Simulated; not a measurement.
# Al2C2Mg, PBE: a self-consistent calculation at fixed positions

Program: an electronic-structure code (development build), plane waves with its own PAW datasets. The cell matches entry 4030910 of the Crystallography Open Database, at 1.020 times its volume per atom.

## Input

Lengths are in Å, energies in eV and positions fractional. Keys for the starting density, mixing and convergence are left out.

```yaml
crystal:
  lattice:
    - [3.39995, 0.0, 0.0]
    - [-1.699975, 2.944446, 0.0]
    - [0.0, 0.0, 5.856533]
  atoms:
    - { symbol: Al, position: [0.33333, 0.66667, 0.3773] }
    - { symbol: Al, position: [0.66667, 0.33333, 0.6227] }
    - { symbol: C, position: [0.33333, 0.66667, 0.7346] }
    - { symbol: C, position: [0.66667, 0.33333, 0.2654] }
    - { symbol: Mg, position: [0.0, 0.0, 0.0] }
kpoints:
  mp_grid: { grid: [6, 6, 3], shift: [0.0, 0.0, 0.5] }
magnetization:
  spin_polarized: false
scf:
  occupations: { method: fermi_dirac }
  lower_state_search: "off"
hamiltonian:
  pseudopotentials: { kind: paw }
  xc: pbe
basis:
  ecutwfc: 420
```

## Result

- Free energy: -3500.5150 eV per cell, -700.1030 eV per atom (its zero depends on the PAW datasets)
- Energy extrapolated to zero smearing: -3500.5150 eV per cell
- Valence electrons: 24
- k-points at the start of the run: 17
- Spin: not polarised

Electrons near each atom are the smooth valence density's integral over a sphere (radii in Å: Al 1.40, C 1.06, Mg 1.40). The spheres may overlap, only waves up to 11 Å⁻¹ are summed, and the values aren't ionic charges.

| Atom | Electrons |
|---|---|
| Al 1 | 3.01 |
| Al 2 | 3.01 |
| C 3 | 3.88 |
| C 4 | 3.88 |
| Mg 5 | 8.99 |

Long-wave Fourier components of the smooth valence density, as its integral over the cell times exp(-iG·r), in electrons:

| h k l | d, Å | Re | Im |
|---|---|---|---|
| 0 0 1 | 5.856 | 5.35 | 0.00 |
| 0 1 0 | 2.944 | 4.07 | 0.00 |
| 1 0 0 | 2.944 | 4.07 | 0.00 |
| 1 -1 0 | 2.944 | 4.07 | 0.00 |
| 0 0 2 | 2.928 | 2.25 | 0.00 |
| 1 0 1 | 2.631 | 10.5 | 0.00 |
| 1 0 -1 | 2.631 | 3.74 | 0.00 |
| 0 1 1 | 2.631 | 3.74 | 0.00 |
| 0 1 -1 | 2.631 | 10.5 | 0.00 |
| 1 -1 1 | 2.631 | 3.74 | 0.00 |
| 1 -1 -1 | 2.631 | 10.5 | 0.00 |
| 0 1 2 | 2.076 | 7.71 | 0.00 |
| 0 1 -2 | 2.076 | 6.52 | 0.00 |
| 1 0 2 | 2.076 | 6.52 | 0.00 |

This state isn't known to be the ground state.
